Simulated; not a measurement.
# Rh3Hf, PBE: a self-consistent calculation at fixed positions

Program: an electronic-structure code (development build), plane waves with its own PAW datasets. The cell is disordered. It was generated, and needn't be a real material.

## Input

Lengths are in Å, energies in eV and positions fractional. Keys for the starting density, mixing and convergence are left out.

```yaml
crystal:
  lattice:
    - [4.102027, 0.091375, -0.655931]
    - [-0.243038, 4.257575, -0.159238]
    - [-0.134207, -0.086825, 3.59521]
  atoms:
    - { symbol: Rh, position: [0.607011, 0.40686, 0.976157] }
    - { symbol: Rh, position: [0.07247, 0.309404, 0.469118] }
    - { symbol: Rh, position: [0.997527, 0.912713, 0.896432] }
    - { symbol: Hf, position: [0.434186, 0.816475, 0.472638] }
kpoints:
  mp_grid: { grid: [5, 4, 5], shift: [0.0, 0.0, 0.0] }
magnetization:
  spin_polarized: false
scf:
  occupations: { method: fermi_dirac }
  lower_state_search: "off"
hamiltonian:
  pseudopotentials: { kind: paw }
  xc: pbe
basis:
  ecutwfc: 420
```

## Result

- Free energy: -34930.4577 eV per cell, -8732.6144 eV per atom (its zero depends on the PAW datasets)
- Energy extrapolated to zero smearing: -34930.3943 eV per cell
- Valence electrons: 77
- k-points at the start of the run: 51
- Spin: not polarised

Electrons near each atom are the smooth valence density's integral over a sphere (radii in Å: Rh 1.40, Hf 1.40). The spheres may overlap, only waves up to 11 Å⁻¹ are summed, and the values aren't ionic charges.

| Atom | Electrons |
|---|---|
| Rh 1 | 16.48 |
| Rh 2 | 16.63 |
| Rh 3 | 16.66 |
| Hf 4 | 24.39 |

Long-wave Fourier components of the smooth valence density, as its integral over the cell times exp(-iG·r), in electrons:

| h k l | d, Å | Re | Im |
|---|---|---|---|
| 0 1 0 | 4.256 | 3.81 | 6.24 |
| 1 0 0 | 4.072 | -4.17 | -5.69 |
| 0 0 1 | 3.522 | -9.15 | 3.54 |
| 1 -1 0 | 3.004 | 0.63 | 6.72 |
| 1 0 -1 | 2.969 | 9.67 | 12.1 |
| 1 1 0 | 2.884 | 11.4 | -19.3 |
| 0 1 -1 | 2.806 | -2.91 | -10.6 |
| 0 1 1 | 2.630 | -5.76 | -3.49 |
| 1 1 -1 | 2.465 | 27.5 | 16.5 |
| 1 0 1 | 2.437 | 3.21 | 20.2 |
| 1 -1 -1 | 2.406 | 11.3 | -36.1 |
| 1 -1 1 | 2.182 | 22.9 | -20.5 |
| 0 2 0 | 2.128 | -7.87 | 27.8 |
| 1 1 1 | 2.054 | 11.3 | 24.8 |

This state isn't known to be the ground state.
